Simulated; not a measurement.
# Se4Tb2Rb2S, r2SCAN +U: a self-consistent calculation at fixed positions

Program: an electronic-structure code (development build), plane waves with its own PAW datasets. The cell is a crystal's, with a point defect. It was generated, and needn't be a real material.

## Input

Lengths are in Å, energies in eV and positions fractional. Keys for the starting density, mixing and convergence are left out.

```yaml
crystal:
  lattice:
    - [7.007554, 3.728866, 0.054747]
    - [-2.356104, 3.763945, -0.075379]
    - [2.457306, 1.150597, 8.015013]
  atoms:
    - { symbol: Se, position: [0.268643, 0.508405, 0.693602] }
    - { symbol: Se, position: [0.766987, 0.023169, 0.705139] }
    - { symbol: Se, position: [0.228036, 0.993585, 0.301513] }
    - { symbol: Se, position: [0.743896, 0.501539, 0.305334] }
    - { symbol: Tb, position: [0.991622, 0.472294, 0.485764] }
    - { symbol: Tb, position: [0.50222, 0.996101, 0.507841] }
    - { symbol: Rb, position: [0.997143, 0.004933, 0.995763] }
    - { symbol: Rb, position: [0.50357, 0.490743, 0.007393] }
    - { symbol: S, position: [0.663647, 0.912785, 0.204517] }
kpoints:
  mp_grid: { grid: [3, 4, 3], shift: [0.5, 0.5, 0.5] }
magnetization:
  spin_polarized: false
scf:
  occupations: { method: fermi_dirac }
hamiltonian:
  pseudopotentials: { kind: paw }
  xc: r2scan
  hubbard:
    projectors: all-electron-ortho-atomic
    sites: [{ species: Tb, l: f, u_eff: 6.29 }]
basis:
  ecutwfc: 500
```

## Result

- Free energy: -49288.7617 eV per cell, -5476.5291 eV per atom (its zero depends on the PAW datasets)
- Energy extrapolated to zero smearing: -49288.7574 eV per cell
- Valence electrons: 126
- k-points at the start of the run: 18
- Spin: not polarised

Electrons near each atom are the smooth valence density's integral over a sphere (radii in Å: Se 1.40, Tb 1.40, Rb 1.40, S 1.32). The spheres may overlap, only waves up to 11 Å⁻¹ are summed, and the values aren't ionic charges.

| Atom | Electrons |
|---|---|
| Se 1 | 15.05 |
| Se 2 | 15.04 |
| Se 3 | 15.04 |
| Se 4 | 15.17 |
| Tb 5 | 16.49 |
| Tb 6 | 16.64 |
| Rb 7 | 7.52 |
| Rb 8 | 7.48 |
| S 9 | 5.52 |

Eigenvalues of the Hubbard occupation matrices (for one spin):

- Tb 5 4f: 0.00 0.02 0.02 1.00 1.00 1.00 1.00
- Tb 6 4f: 0.01 0.01 0.04 1.00 1.00 1.00 1.00

Long-wave Fourier components of the smooth valence density, as its integral over the cell times exp(-iG·r), in electrons:

| h k l | d, Å | Re | Im |
|---|---|---|---|
| 0 0 1 | 7.993 | -36.7 | -5.73 |
| 1 0 0 | 7.491 | -1.45 | 5.93 |
| 1 0 1 | 6.645 | 2.85 | 0.40 |
| 1 0 -1 | 4.751 | -4.00 | 1.80 |
| 0 1 0 | 4.428 | 3.92 | -1.03 |
| 1 0 2 | 4.125 | 0.23 | 4.38 |
| 0 0 2 | 3.996 | -5.56 | -0.51 |
| 0 1 -1 | 3.930 | -1.61 | 3.07 |
| 2 0 1 | 3.914 | -13.1 | -1.50 |
| 1 -1 0 | 3.908 | -13.7 | 5.97 |
| 1 -1 1 | 3.824 | -7.19 | -1.87 |
| 0 1 1 | 3.819 | 5.14 | 1.26 |
| 2 0 0 | 3.745 | -13.2 | -1.05 |
| 1 1 0 | 3.722 | -10.8 | -1.61 |

This state isn't known to be the ground state.
